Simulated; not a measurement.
# Se4Ga2Cd, r2SCAN: a self-consistent calculation at fixed positions

Program: an electronic-structure code (development build), plane waves with its own PAW datasets. The cell is strained, with displaced atoms. It was generated, and needn't be a real material.

## Input

Lengths are in Å, energies in eV and positions fractional. Keys for the starting density, mixing and convergence are left out.

```yaml
crystal:
  lattice:
    - [8.0e-05, 5.848138, 5.8e-05]
    - [5.848001, 8.0e-05, 6.7e-05]
    - [2.923979, 2.924055, -5.463081]
  atoms:
    - { symbol: Se, position: [0.335264, 0.408586, 0.71494] }
    - { symbol: Se, position: [0.595619, 0.092197, 0.266053] }
    - { symbol: Se, position: [0.889642, 0.850254, 0.750709] }
    - { symbol: Se, position: [0.092177, 0.630437, 0.245615] }
    - { symbol: Ga, position: [0.736917, 0.221288, 0.498156] }
    - { symbol: Ga, position: [0.524771, 0.512605, 0.985144] }
    - { symbol: Cd, position: [0.975821, 0.994448, 0.970959] }
kpoints:
  mp_grid: { grid: [4, 4, 4], shift: [0.0, 0.0, 0.0] }
magnetization:
  spin_polarized: false
scf:
  occupations: { method: fermi_dirac, width: 0.0696 }
  lower_state_search: "off"
hamiltonian:
  pseudopotentials: { kind: paw }
  xc: r2scan
basis:
  ecutwfc: 500
```

## Result

- Free energy: -37764.2772 eV per cell, -5394.8967 eV per atom (its zero depends on the PAW datasets)
- Energy extrapolated to zero smearing: -37764.2772 eV per cell
- Valence electrons: 110
- k-points at the start of the run: 36
- Spin: not polarised

Electrons near each atom are the smooth valence density's integral over a sphere (radii in Å: Se 1.40, Ga 1.40, Cd 1.40). The spheres may overlap, only waves up to 11 Å⁻¹ are summed, and the values aren't ionic charges.

| Atom | Electrons |
|---|---|
| Se 1 | 14.91 |
| Se 2 | 15.06 |
| Se 3 | 15.31 |
| Se 4 | 15.04 |
| Ga 5 | 11.85 |
| Ga 6 | 11.83 |
| Cd 7 | 19.14 |

Long-wave Fourier components of the smooth valence density, as the integral over the cell of the density times exp(-iG·r), in electrons:

| h k l | d, Å | Re | Im |
|---|---|---|---|
| 0 0 1 | 5.463 | 13.0 | 3.73 |
| 1 0 0 | 5.156 | 8.79 | 12.5 |
| 1 0 1 | 5.156 | 12.2 | 0.40 |
| 0 1 0 | 5.156 | 6.63 | -3.23 |
| 0 1 1 | 5.156 | 3.42 | 11.8 |
| 1 1 1 | 4.135 | 14.6 | 3.62 |
| 1 -1 0 | 4.135 | 14.3 | 1.84 |
| 1 1 0 | 3.297 | 24.8 | 48.1 |
| 1 1 2 | 3.297 | 41.3 | -34.7 |
| 1 -1 1 | 3.297 | 26.5 | 46.5 |
| 1 -1 -1 | 3.297 | 36.3 | -48.8 |
| 1 0 -1 | 3.092 | 5.64 | -8.67 |
| 0 1 -1 | 3.092 | 5.02 | 14.8 |
| 1 0 2 | 3.091 | -7.53 | 17.1 |

This state isn't known to be the ground state.
